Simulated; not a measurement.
# RuCaO2, PBE with spin-orbit coupling: a self-consistent calculation at fixed positions

Program: an electronic-structure code (development build), plane waves with its own PAW datasets. The cell is a known structure type with other elements put in, then strained and with its atoms displaced. It was generated, and needn't be a real material.

## Input

Lengths are in Å, energies in eV and positions fractional. Keys for the starting density, mixing and convergence are left out.

```yaml
crystal:
  lattice:
    - [1.617287, 2.707222, -0.008735]
    - [-1.549325, 2.667985, 0.020259]
    - [-0.075463, -1.779613, 5.646172]
  atoms:
    - { symbol: Ru, position: [0.507446, 0.531652, 0.551098] }
    - { symbol: Ca, position: [0.002611, 0.987817, 0.033171] }
    - { symbol: O, position: [0.279964, 0.208613, 0.743495] }
    - { symbol: O, position: [0.736255, 0.815342, 0.30017] }
kpoints:
  mp_grid: { grid: [7, 7, 3], shift: [0.5, 0.5, 0.5] }
magnetization:
  noncollinear: true
  spin_orbit: true
scf:
  occupations: { method: fermi_dirac, width: 0.0566 }
hamiltonian:
  pseudopotentials: { kind: paw_fr }
  xc: pbe
basis:
  ecutwfc: 420
```

## Result

- Free energy: -8832.0376 eV per cell, -2208.0094 eV per atom (its zero depends on the PAW datasets)
- Energy extrapolated to zero smearing: -8832.0356 eV per cell
- Valence electrons: 38
- k-points at the start of the run: 74
- Spin: spinor wavefunctions, with every site's spin moment under 0.01 μB

Electrons near each atom are the smooth valence density's integral over a sphere (radii in Å: Ru 1.40, Ca 1.40, O 0.95). The spheres may overlap, only waves up to 11 Å⁻¹ are summed, and the values aren't ionic charges.

| Atom | Electrons |
|---|---|
| Ru 1 | 15.18 |
| Ca 2 | 8.74 |
| O 3 | 5.69 |
| O 4 | 5.65 |

Long-wave Fourier components of the smooth valence density, as its integral over the cell times exp(-iG·r), in electrons:

| h k l | d, Å | Re | Im |
|---|---|---|---|
| 0 0 1 | 5.649 | -6.98 | 2.87 |
| 0 0 2 | 2.825 | 4.35 | -5.46 |
| 1 0 0 | 2.716 | -4.74 | 0.44 |
| 0 1 0 | 2.672 | -0.66 | 1.94 |
| 1 1 -1 | 2.652 | -3.82 | 0.66 |
| 1 0 -1 | 2.633 | 5.42 | 2.62 |
| 1 1 0 | 2.565 | 5.17 | -0.76 |
| 0 1 -1 | 2.557 | 5.09 | 1.94 |
| 1 0 1 | 2.297 | 17.9 | -4.88 |
| 0 1 1 | 2.295 | 16.6 | -5.47 |
| 1 1 -2 | 2.264 | 17.1 | 5.70 |
| 1 0 -2 | 2.154 | 1.20 | -1.52 |
| 1 1 1 | 2.110 | 0.67 | 2.30 |
| 0 1 -2 | 2.092 | -2.29 | -0.92 |

This state isn't known to be the ground state.
